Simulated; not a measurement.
# Sn4As4Na4, PBE: a self-consistent calculation at fixed positions

Program: an electronic-structure code (development build), plane waves with its own PAW datasets. The cell is a slab in vacuum. It was generated, and needn't be a real material.

## Input

Lengths are in Å, energies in eV and positions fractional. Keys for the starting density, mixing and convergence are left out.

```yaml
crystal:
  lattice:
    - [3.986484, 0.0, 0.0]
    - [2.017254, 3.435208, 0.0]
    - [0.0, 0.0, 31.739202]
  atoms:
    - { symbol: Sn, position: [0.981133, 0.032434, 0.292316] }
    - { symbol: Sn, position: [0.972874, 0.061543, 0.664968] }
    - { symbol: Sn, position: [0.007791, 0.018966, 0.10843] }
    - { symbol: Sn, position: [0.017649, 0.017828, 0.47952] }
    - { symbol: As, position: [0.35113, 0.36873, 0.334307] }
    - { symbol: As, position: [0.330589, 0.364485, 0.698107] }
    - { symbol: As, position: [0.650773, 0.67295, 0.14911] }
    - { symbol: As, position: [0.700865, 0.648884, 0.520313] }
    - { symbol: Na, position: [0.664135, 0.640787, 0.033858] }
    - { symbol: Na, position: [0.653377, 0.697257, 0.397553] }
    - { symbol: Na, position: [0.308319, 0.367777, 0.213848] }
    - { symbol: Na, position: [0.320729, 0.383079, 0.579269] }
kpoints:
  mp_grid: { grid: [5, 5, 1], shift: [0.5, 0.5, 0.0] }
magnetization:
  spin_polarized: false
scf:
  occupations: { method: fermi_dirac }
  lower_state_search: "off"
hamiltonian:
  pseudopotentials: { kind: paw }
  xc: pbe
basis:
  ecutwfc: 420
```

## Result

- Free energy: -49468.9780 eV per cell, -4122.4148 eV per atom (its zero depends on the PAW datasets)
- Energy extrapolated to zero smearing: -49468.9169 eV per cell
- Valence electrons: 152
- k-points at the start of the run: 13
- Spin: not polarised

Electrons near each atom are the smooth valence density's integral over a sphere (radii in Å: Sn 1.40, As 1.40, Na 1.40). The spheres may overlap, only waves up to 11 Å⁻¹ are summed, and the values aren't ionic charges.

| Atom | Electrons |
|---|---|
| Sn 1 | 12.30 |
| Sn 2 | 12.42 |
| Sn 3 | 12.33 |
| Sn 4 | 12.31 |
| As 5 | 14.13 |
| As 6 | 14.18 |
| As 7 | 14.14 |
| As 8 | 14.17 |
| Na 9 | 8.20 |
| Na 10 | 8.23 |
| Na 11 | 8.23 |
| Na 12 | 8.25 |

Long-wave Fourier components of the smooth valence density, as the integral over the cell of the density times exp(-iG·r), in electrons:

| h k l | d, Å | Re | Im |
|---|---|---|---|
| 0 0 1 | 31.739 | -36.3 | -32.6 |
| 0 0 2 | 15.870 | -4.07 | -35.3 |
| 0 0 3 | 10.580 | 7.61 | -12.7 |
| 0 0 4 | 7.935 | -4.00 | 0.48 |
| 0 0 5 | 6.348 | -43.8 | 9.96 |
| 0 0 6 | 5.290 | 37.4 | -5.76 |
| 0 0 7 | 4.534 | 6.61 | 9.02 |
| 0 0 8 | 3.967 | -7.42 | -7.53 |
| 0 0 9 | 3.527 | 5.73 | -16.9 |
| 1 1 0 | 3.458 | 7.27 | -3.15 |
| 1 1 1 | 3.438 | -10.4 | -11.6 |
| 1 1 -1 | 3.438 | 8.46 | -8.65 |
| 1 0 0 | 3.438 | 1.61 | 0.96 |
| 0 1 0 | 3.435 | -7.37 | -2.95 |

This state isn't known to be the ground state.
